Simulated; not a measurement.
# Pd3, r2SCAN: a self-consistent calculation at fixed positions

Program: an electronic-structure code (development build), plane waves with its own PAW datasets. The cell is a crystal's, with a point defect. It was generated, and needn't be a real material.

## Input

Lengths are in Å, energies in eV and positions fractional. Keys for the starting density, mixing and convergence are left out.

```yaml
crystal:
  lattice:
    - [4.101353, -0.030026, -0.003014]
    - [-0.030026, 4.206502, -0.032588]
    - [-0.003014, -0.032588, 4.187841]
  atoms:
    - { symbol: Pd, position: [0.971518, 0.450047, 0.536332] }
    - { symbol: Pd, position: [0.509717, 0.022965, 0.495421] }
    - { symbol: Pd, position: [0.51728, 0.481421, 0.00443] }
kpoints:
  mp_grid: { grid: [5, 4, 4], shift: [0.0, 0.0, 0.5] }
magnetization:
  spin_polarized: false
scf:
  occupations: { method: fermi_dirac, width: 0.0712 }
  lower_state_search: "off"
hamiltonian:
  pseudopotentials: { kind: paw }
  xc: r2scan
basis:
  ecutwfc: 500
```

## Result

- Free energy: -20954.3923 eV per cell, -6984.7974 eV per atom (its zero depends on the PAW datasets)
- Energy extrapolated to zero smearing: -20954.3456 eV per cell
- Valence electrons: 54
- k-points at the start of the run: 40
- Spin: not polarised

Electrons near each atom are the smooth valence density's integral over a sphere (radii in Å: Pd 1.40). The spheres may overlap, only waves up to 11 Å⁻¹ are summed, and the values aren't ionic charges.

| Atom | Electrons |
|---|---|
| Pd 1 | 17.02 |
| Pd 2 | 17.00 |
| Pd 3 | 16.99 |

Long-wave Fourier components of the smooth valence density, as its integral over the cell times exp(-iG·r), in electrons:

| h k l | d, Å | Re | Im |
|---|---|---|---|
| 0 1 0 | 4.206 | -13.5 | -8.14 |
| 0 0 1 | 4.188 | -13.8 | 2.42 |
| 1 0 0 | 4.101 | -14.2 | 4.93 |
| 0 1 -1 | 2.991 | -12.9 | 6.36 |
| 1 -1 0 | 2.958 | -11.6 | -2.04 |
| 0 1 1 | 2.945 | -11.3 | 1.31 |
| 1 0 -1 | 2.932 | -10.5 | -4.65 |
| 1 0 1 | 2.928 | -11.3 | 1.71 |
| 1 1 0 | 2.915 | -9.75 | -2.96 |
| 1 -1 1 | 2.427 | 27.7 | -4.72 |
| 1 1 -1 | 2.406 | 25.8 | 4.39 |
| 1 -1 -1 | 2.405 | 28.1 | -0.47 |
| 1 1 1 | 2.379 | 27.6 | 0.62 |
| 0 2 0 | 2.103 | 22.0 | 4.24 |

This state isn't known to be the ground state.
